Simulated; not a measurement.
# Se, PBE: a self-consistent calculation at fixed positions

Program: an electronic-structure code (development build), plane waves with its own PAW datasets. The system is an isolated atom, molecule or cluster in a periodic box.

## Input

Lengths are in Å, energies in eV and positions fractional. Keys for the starting density, mixing and convergence are left out.

```yaml
crystal:
  lattice:
    - [6.084318, 0.0, 0.0]
    - [0.0, 5.364901, 0.0]
    - [0.0, 0.0, 7.054128]
  atoms:
    - { symbol: Se, position: [0.952662, 0.808539, 0.279808] }
kpoints:
  mp_grid: { grid: [1, 1, 1], shift: [0.0, 0.0, 0.0] }
magnetization:
  spin_polarized: false
scf:
  occupations: { method: fermi_dirac }
  lower_state_search: "off"
hamiltonian:
  pseudopotentials: { kind: paw }
  xc: pbe
basis:
  ecutwfc: 420
```

## Result

- Free energy: -5465.7928 eV per cell, -5465.7928 eV per atom (its zero depends on the PAW datasets)
- Energy extrapolated to zero smearing: -5465.6028 eV per cell
- Valence electrons: 16
- k-points at the start of the run: 1
- Spin: not polarised

Electrons near each atom are the smooth valence density's integral over a sphere (radii in Å: Se 1.40). The spheres may overlap, only waves up to 11 Å⁻¹ are summed, and the values aren't ionic charges.

| Atom | Electrons |
|---|---|
| Se 1 | 14.48 |

Long-wave Fourier components of the smooth valence density, as its integral over the cell times exp(-iG·r), in electrons:

| h k l | d, Å | Re | Im |
|---|---|---|---|
| 0 0 1 | 7.054 | -2.73 | -14.4 |
| 1 0 0 | 6.084 | 13.7 | 4.18 |
| 0 1 0 | 5.365 | 5.00 | 13.0 |
| 1 0 1 | 4.607 | 1.45 | -13.1 |
| 1 0 -1 | 4.607 | -6.16 | 11.7 |
| 0 1 1 | 4.270 | 11.0 | -6.80 |
| 0 1 -1 | 4.270 | -12.7 | 2.32 |
| 1 1 0 | 4.024 | 0.89 | 12.6 |
| 1 -1 0 | 4.024 | 7.78 | -9.92 |
| 0 0 2 | 3.527 | -11.0 | 4.31 |
| 1 1 1 | 3.495 | 11.4 | -3.01 |
| 1 1 -1 | 3.495 | -11.7 | -1.38 |
| 1 -1 1 | 3.495 | -10.5 | -5.43 |
| 1 -1 -1 | 3.495 | 7.76 | 8.88 |

This state isn't known to be the ground state.
